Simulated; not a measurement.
# Cs4O8Na2Ga2, PBE: a self-consistent calculation at fixed positions

Program: an electronic-structure code (development build), plane waves with its own PAW datasets. The cell is a known structure type with other elements put in, at an estimated volume. It was generated, and needn't be a real material.

## Input

Lengths are in Å, energies in eV and positions fractional. Keys for the starting density, mixing and convergence are left out.

```yaml
crystal:
  lattice:
    - [8.209491, 0.0, 0.0]
    - [0.0, 6.108258, 0.0]
    - [-0.207584, 0.0, 6.004467]
  atoms:
    - { symbol: Cs, position: [0.504, 0.75, 0.2973] }
    - { symbol: Cs, position: [0.496, 0.25, 0.7027] }
    - { symbol: O, position: [0.1692, 0.75, 0.0401] }
    - { symbol: O, position: [0.8308, 0.25, 0.9599] }
    - { symbol: Cs, position: [0.1905, 0.25, 0.1673] }
    - { symbol: Cs, position: [0.8095, 0.75, 0.8327] }
    - { symbol: Na, position: [0.0186, 0.75, 0.3542] }
    - { symbol: Na, position: [0.9814, 0.25, 0.6458] }
    - { symbol: O, position: [0.1693, 0.53, 0.6414] }
    - { symbol: O, position: [0.8307, 0.03, 0.3586] }
    - { symbol: O, position: [0.8307, 0.47, 0.3586] }
    - { symbol: O, position: [0.1693, 0.97, 0.6414] }
    - { symbol: O, position: [0.4426, 0.75, 0.7969] }
    - { symbol: O, position: [0.5574, 0.25, 0.2031] }
    - { symbol: Ga, position: [0.2398, 0.75, 0.7843] }
    - { symbol: Ga, position: [0.7602, 0.25, 0.2157] }
kpoints:
  mp_grid: { grid: [3, 3, 3], shift: [0.0, 0.0, 0.0] }
magnetization:
  spin_polarized: false
scf:
  occupations: { method: methfessel_paxton, width: 0.1593 }
  lower_state_search: "off"
hamiltonian:
  pseudopotentials: { kind: paw }
  xc: pbe
total_charge: 1
basis:
  ecutwfc: 420
```

## Result

- Free energy: -37761.3938 eV per cell, -2360.0871 eV per atom (its zero depends on the PAW datasets)
- Energy extrapolated to zero smearing: -37761.3745 eV per cell
- Valence electrons: 127
- k-points at the start of the run: 10
- Spin: not polarised

Electrons near each atom are the smooth valence density's integral over a sphere (radii in Å: Cs 1.40, O 0.95, Na 1.40, Ga 1.40). The spheres may overlap, only waves up to 11 Å⁻¹ are summed, and the values aren't ionic charges.

| Atom | Electrons |
|---|---|
| Cs 1 | 6.70 |
| Cs 2 | 6.70 |
| O 3 | 5.64 |
| O 4 | 5.64 |
| Cs 5 | 6.68 |
| Cs 6 | 6.68 |
| Na 7 | 8.42 |
| Na 8 | 8.42 |
| O 9 | 5.62 |
| O 10 | 5.62 |
| O 11 | 5.62 |
| O 12 | 5.62 |
| O 13 | 5.62 |
| O 14 | 5.62 |
| Ga 15 | 15.38 |
| Ga 16 | 15.38 |

Long-wave Fourier components of the smooth valence density, as its integral over the cell times exp(-iG·r), in electrons:

| h k l | d, Å | Re | Im |
|---|---|---|---|
| 1 0 0 | 8.205 | 14.9 | 0.00 |
| 0 0 1 | 6.005 | -2.33 | 0.00 |
| 1 0 -1 | 4.927 | -35.3 | 0.00 |
| 1 1 0 | 4.899 | 29.7 | 0.00 |
| 1 -1 0 | 4.899 | -29.7 | 0.00 |
| 1 0 1 | 4.768 | 18.8 | 0.00 |
| 0 1 1 | 4.282 | -18.1 | 0.00 |
| 0 1 -1 | 4.282 | 18.1 | 0.00 |
| 2 0 0 | 4.102 | -12.0 | 0.00 |
| 1 1 -1 | 3.835 | -1.06 | 0.00 |
| 1 -1 -1 | 3.835 | 1.06 | 0.00 |
| 1 1 1 | 3.758 | 14.9 | 0.00 |
| 1 -1 1 | 3.758 | -14.9 | 0.00 |
| 2 0 -1 | 3.443 | -13.3 | 0.00 |

This state isn't known to be the ground state.
